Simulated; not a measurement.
# B2Ga4, PBE0: a self-consistent calculation at fixed positions

Program: an electronic-structure code (development build), plane waves with its own PAW datasets. The cell is a known structure type with other elements put in, then strained and with its atoms displaced. It was generated, and needn't be a real material.

## Input

Lengths are in Å, energies in eV and positions fractional. Keys for the starting density, mixing and convergence are left out.

```yaml
crystal:
  lattice:
    - [0.06134, 4.490126, 0.118961]
    - [5.485447, -2.169414, 0.013562]
    - [2.320858, -0.102853, -5.158418]
  atoms:
    - { symbol: B, position: [0.783655, 0.649731, 0.641023] }
    - { symbol: B, position: [0.183671, 0.389687, 0.372532] }
    - { symbol: Ga, position: [0.219637, 0.307514, 0.869048] }
    - { symbol: Ga, position: [0.895954, 0.700455, 0.111406] }
    - { symbol: Ga, position: [0.535337, 0.07059, 0.753852] }
    - { symbol: Ga, position: [0.5001, 0.970443, 0.240324] }
kpoints:
  mp_grid: { grid: [3, 3, 2], shift: [0, 0, 0] }
magnetization:
  spin_polarized: false
scf:
  occupations: { method: fermi_dirac }
hamiltonian:
  pseudopotentials: { kind: paw }
  xc: pbe0
basis:
  ecutwfc: 420
```

## Result

The hybrid ran on the mesh above. Its free energy and density were then corrected to a 4×4×4 mesh, by adding the change that a PBE run showed between the two meshes.

- Free energy: -15437.3637 eV per cell, -2572.8939 eV per atom (its zero depends on the PAW datasets)
- Valence electrons: 58
- k-points at the start of the run: 10
- Spin: not polarised

Electrons near each atom are the smooth valence density's integral over a sphere (radii in Å: B 1.15, Ga 1.40). The spheres may overlap, only waves up to 11 Å⁻¹ are summed, and the values aren't ionic charges.

| Atom | Electrons |
|---|---|
| B 1 | 2.00 |
| B 2 | 1.99 |
| Ga 3 | 11.74 |
| Ga 4 | 11.65 |
| Ga 5 | 11.75 |
| Ga 6 | 11.67 |

Long-wave Fourier components of the smooth valence density, as its integral over the cell times exp(-iG·r), in electrons:

| h k l | d, Å | Re | Im |
|---|---|---|---|
| 0 0 1 | 5.183 | 14.2 | 1.16 |
| 0 1 0 | 5.056 | 10.7 | -2.17 |
| 0 1 1 | 4.669 | 16.2 | -0.45 |
| 1 0 0 | 4.171 | -9.19 | -1.50 |
| 1 -1 0 | 4.031 | -6.20 | -4.30 |
| 1 -1 -1 | 3.557 | 10.1 | -8.40 |
| 1 0 1 | 3.452 | 12.1 | -5.46 |
| 1 0 -1 | 3.079 | -1.00 | 1.59 |
| 0 1 -1 | 3.060 | -18.5 | 1.90 |
| 1 -1 1 | 2.905 | 2.21 | 0.65 |
| 0 1 2 | 2.805 | 1.77 | 2.72 |
| 1 1 1 | 2.799 | -14.9 | 4.72 |
| 1 -2 -1 | 2.764 | -14.8 | 2.30 |
| 1 1 0 | 2.756 | -32.6 | 10.2 |

This state isn't known to be the ground state.
